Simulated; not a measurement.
# Pt4Ge4, r2SCAN: a self-consistent calculation at fixed positions

Program: an electronic-structure code (development build), plane waves with its own PAW datasets. The cell matches entry 2107071 of the Crystallography Open Database, at 0.983 times its volume per atom.

## Input

Lengths are in Å, energies in eV and positions fractional. Keys for the starting density, mixing and convergence are left out.

```yaml
crystal:
  lattice:
    - [5.68683, 0.0, 0.0]
    - [0.0, 3.676204, 0.0]
    - [0.0, 0.0, 6.049777]
  atoms:
    - { symbol: Pt, position: [0.9995, 0.25, 0.1908] }
    - { symbol: Pt, position: [0.5005, 0.75, 0.6908] }
    - { symbol: Pt, position: [0.4995, 0.25, 0.3092] }
    - { symbol: Pt, position: [0.0005, 0.75, 0.8092] }
    - { symbol: Ge, position: [0.185, 0.25, 0.59] }
    - { symbol: Ge, position: [0.315, 0.75, 0.09] }
    - { symbol: Ge, position: [0.685, 0.25, 0.91] }
    - { symbol: Ge, position: [0.815, 0.75, 0.41] }
kpoints:
  mp_grid: { grid: [3, 5, 3], shift: [0.5, 0.0, 0.0] }
magnetization:
  spin_polarized: false
scf:
  occupations: { method: fermi_dirac }
  lower_state_search: "off"
hamiltonian:
  pseudopotentials: { kind: paw }
  xc: r2scan
basis:
  ecutwfc: 500
```

## Result

- Free energy: -67362.4413 eV per cell, -8420.3052 eV per atom (its zero depends on the PAW datasets)
- Energy extrapolated to zero smearing: -67362.3974 eV per cell
- Valence electrons: 128
- k-points at the start of the run: 12
- Spin: not polarised

Electrons near each atom are the smooth valence density's integral over a sphere (radii in Å: Pt 1.40, Ge 1.40). The spheres may overlap, only waves up to 11 Å⁻¹ are summed, and the values aren't ionic charges.

| Atom | Electrons |
|---|---|
| Pt 1 | 17.29 |
| Pt 2 | 17.29 |
| Pt 3 | 17.29 |
| Pt 4 | 17.29 |
| Ge 5 | 13.28 |
| Ge 6 | 13.28 |
| Ge 7 | 13.28 |
| Ge 8 | 13.28 |

Long-wave Fourier components of the smooth valence density, as its integral over the cell times exp(-iG·r), in electrons:

| h k l | d, Å | Re | Im |
|---|---|---|---|
| 1 0 1 | 4.144 | 4.80 | 0.00 |
| 1 0 -1 | 4.144 | 4.80 | 0.00 |
| 0 1 1 | 3.142 | -21.0 | 0.00 |
| 0 1 -1 | 3.142 | 21.0 | 0.00 |
| 0 0 2 | 3.025 | -15.8 | 0.00 |
| 2 0 0 | 2.843 | 15.8 | 0.00 |
| 1 1 1 | 2.750 | 28.4 | 0.00 |
| 1 1 -1 | 2.750 | 28.4 | 0.00 |
| 1 -1 1 | 2.750 | -28.4 | 0.00 |
| 1 -1 -1 | 2.750 | -28.4 | 0.00 |
| 1 0 2 | 2.671 | -29.7 | 0.00 |
| 1 0 -2 | 2.671 | 29.7 | 0.00 |
| 2 0 1 | 2.573 | 14.1 | 0.00 |
| 2 0 -1 | 2.573 | -14.1 | 0.00 |

This state isn't known to be the ground state.
